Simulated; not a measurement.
# Cu2AlB2, RPBE: a self-consistent calculation at fixed positions

Program: an electronic-structure code (development build), plane waves with its own PAW datasets. The cell is a known structure type with other elements put in, then strained and with its atoms displaced. It was generated, and needn't be a real material.

## Input

Lengths are in Å, energies in eV and positions fractional. Keys for the starting density, mixing and convergence are left out.

```yaml
crystal:
  lattice:
    - [2.948116, -0.066046, 0.060011]
    - [1.598377, -5.96044, 0.01955]
    - [-0.058668, -0.00543, -3.004588]
  atoms:
    - { symbol: Cu, position: [0.087467, 0.733142, 0.052066] }
    - { symbol: Cu, position: [0.843784, 0.268486, 0.96457] }
    - { symbol: Al, position: [0.502414, 0.016285, 0.508692] }
    - { symbol: B, position: [0.73458, 0.574838, 0.578288] }
    - { symbol: B, position: [0.258159, 0.437315, 0.433113] }
kpoints:
  mp_grid: { grid: [6, 3, 6], shift: [0.5, 0.5, 0.0] }
magnetization:
  spin_polarized: false
scf:
  occupations: { method: fermi_dirac }
  lower_state_search: "off"
hamiltonian:
  pseudopotentials: { kind: paw }
  xc: rpbe
basis:
  ecutwfc: 420
```

## Result

- Free energy: -14113.0402 eV per cell, -2822.6080 eV per atom (its zero depends on the PAW datasets)
- Energy extrapolated to zero smearing: -14113.0139 eV per cell
- Valence electrons: 47
- k-points at the start of the run: 54
- Spin: not polarised

Electrons near each atom are the smooth valence density's integral over a sphere (radii in Å: Cu 1.40, Al 1.40, B 1.15). The spheres may overlap, only waves up to 11 Å⁻¹ are summed, and the values aren't ionic charges.

| Atom | Electrons |
|---|---|
| Cu 1 | 18.92 |
| Cu 2 | 18.92 |
| Al 3 | 2.29 |
| B 4 | 3.15 |
| B 5 | 3.17 |

Long-wave Fourier components of the smooth valence density, as its integral over the cell times exp(-iG·r), in electrons:

| h k l | d, Å | Re | Im |
|---|---|---|---|
| 0 1 0 | 5.923 | -6.39 | -0.02 |
| 0 0 1 | 3.003 | 24.9 | -1.34 |
| 0 2 0 | 2.962 | -25.9 | 0.03 |
| 1 1 0 | 2.887 | 15.7 | 3.74 |
| 1 0 0 | 2.829 | 19.5 | 4.41 |
| 0 1 1 | 2.683 | 5.80 | -0.32 |
| 0 1 -1 | 2.673 | -8.22 | -0.48 |
| 1 2 0 | 2.411 | -20.4 | -4.60 |
| 1 -1 0 | 2.313 | -18.1 | -4.19 |
| 1 1 -1 | 2.122 | 8.31 | 2.29 |
| 0 2 1 | 2.114 | -23.9 | 1.48 |
| 0 2 -1 | 2.103 | -21.8 | -0.84 |
| 1 0 -1 | 2.101 | 20.4 | 5.55 |
| 1 1 1 | 2.043 | 18.9 | 2.90 |

This state isn't known to be the ground state.
